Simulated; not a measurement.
# O7P2Fe2, PBE: a self-consistent calculation at fixed positions

Program: an electronic-structure code (development build), plane waves with its own PAW datasets. The cell is a known structure type with other elements put in, then strained and with its atoms displaced. It was generated, and needn't be a real material.

## Input

Lengths are in Å, energies in eV and positions fractional. Keys for the starting density, mixing and convergence are left out.

```yaml
crystal:
  lattice:
    - [3.147655, 3.927296, 0.024012]
    - [3.244137, -4.001969, -0.169273]
    - [1.210742, -0.117968, -4.522905]
  atoms:
    - { symbol: O, position: [0.41933, 0.066652, 0.295909] }
    - { symbol: O, position: [0.924609, 0.626998, 0.699916] }
    - { symbol: O, position: [0.609859, 0.920677, 0.729135] }
    - { symbol: O, position: [0.056523, 0.410363, 0.299598] }
    - { symbol: P, position: [0.236481, 0.258314, 0.085208] }
    - { symbol: P, position: [0.774459, 0.783554, 0.854851] }
    - { symbol: O, position: [0.406779, 0.415804, 0.771245] }
    - { symbol: O, position: [0.582222, 0.582761, 0.25532] }
    - { symbol: O, position: [0.999798, 0.006305, 0.976599] }
    - { symbol: Fe, position: [0.309891, 0.714112, 0.517805], spin: 4.0 }
    - { symbol: Fe, position: [0.702188, 0.306663, 0.470848], spin: -4.0 }
kpoints:
  mp_grid: { grid: [4, 4, 4], shift: [0.5, 0.0, 0.5] }
magnetization:
  spin_polarized: true
scf:
  occupations: { method: fermi_dirac, width: 0.0115 }
hamiltonian:
  pseudopotentials: { kind: paw }
  xc: pbe
basis:
  ecutwfc: 420
```

## Result

- Free energy: -14439.6653 eV per cell, -1312.6968 eV per atom (its zero depends on the PAW datasets)
- Energy extrapolated to zero smearing: -14439.6648 eV per cell
- Valence electrons: 84
- k-points at the start of the run: 32
- Spin: collinear
- Total spin moment of the cell: about 0.0 μB

Electrons near each atom are the smooth valence density's integral over a sphere (radii in Å: O 0.95, P 1.39, Fe 1.40). The spheres may overlap, only waves up to 11 Å⁻¹ are summed, and the values aren't ionic charges. The spin moments are the program's own, from other spheres that don't overlap.

| Atom | Electrons | Spin moment, μB |
|---|---|---|
| O 1 | 5.81 | 0.01 |
| O 2 | 6.02 | 0.02 |
| O 3 | 6.21 | 0.01 |
| O 4 | 5.83 | -0.05 |
| P 5 | 7.25 | -0.01 |
| P 6 | 9.69 | 0.00 |
| O 7 | 5.94 | 0.01 |
| O 8 | 5.74 | -0.03 |
| O 9 | 5.84 | 0.00 |
| Fe 10 | 16.27 | 3.02 |
| Fe 11 | 16.45 | -2.94 |

Long-wave Fourier components of the smooth valence density, as the integral over the cell of the density times exp(-iG·r), in electrons:

| h k l | d, Å | Re | Im |
|---|---|---|---|
| 0 1 0 | 4.875 | -9.97 | 1.65 |
| 1 0 0 | 4.827 | -11.2 | 1.48 |
| 0 0 1 | 4.490 | -21.9 | 0.70 |
| 1 -1 0 | 3.961 | -10.2 | 0.28 |
| 0 1 1 | 3.815 | 0.61 | 0.66 |
| 1 0 1 | 3.655 | 8.55 | 0.39 |
| 1 1 0 | 3.068 | 10.8 | -0.86 |
| 1 -1 -1 | 3.042 | 29.9 | -2.37 |
| 1 0 -1 | 3.013 | 13.3 | -2.16 |
| 0 1 -1 | 2.954 | 20.6 | -3.51 |
| 1 1 1 | 2.946 | -26.6 | 2.06 |
| 1 -1 1 | 2.904 | 24.4 | 5.34 |
| 0 2 0 | 2.438 | -4.55 | 2.40 |
| 1 -2 0 | 2.434 | 11.1 | 1.42 |

This state isn't known to be the ground state.
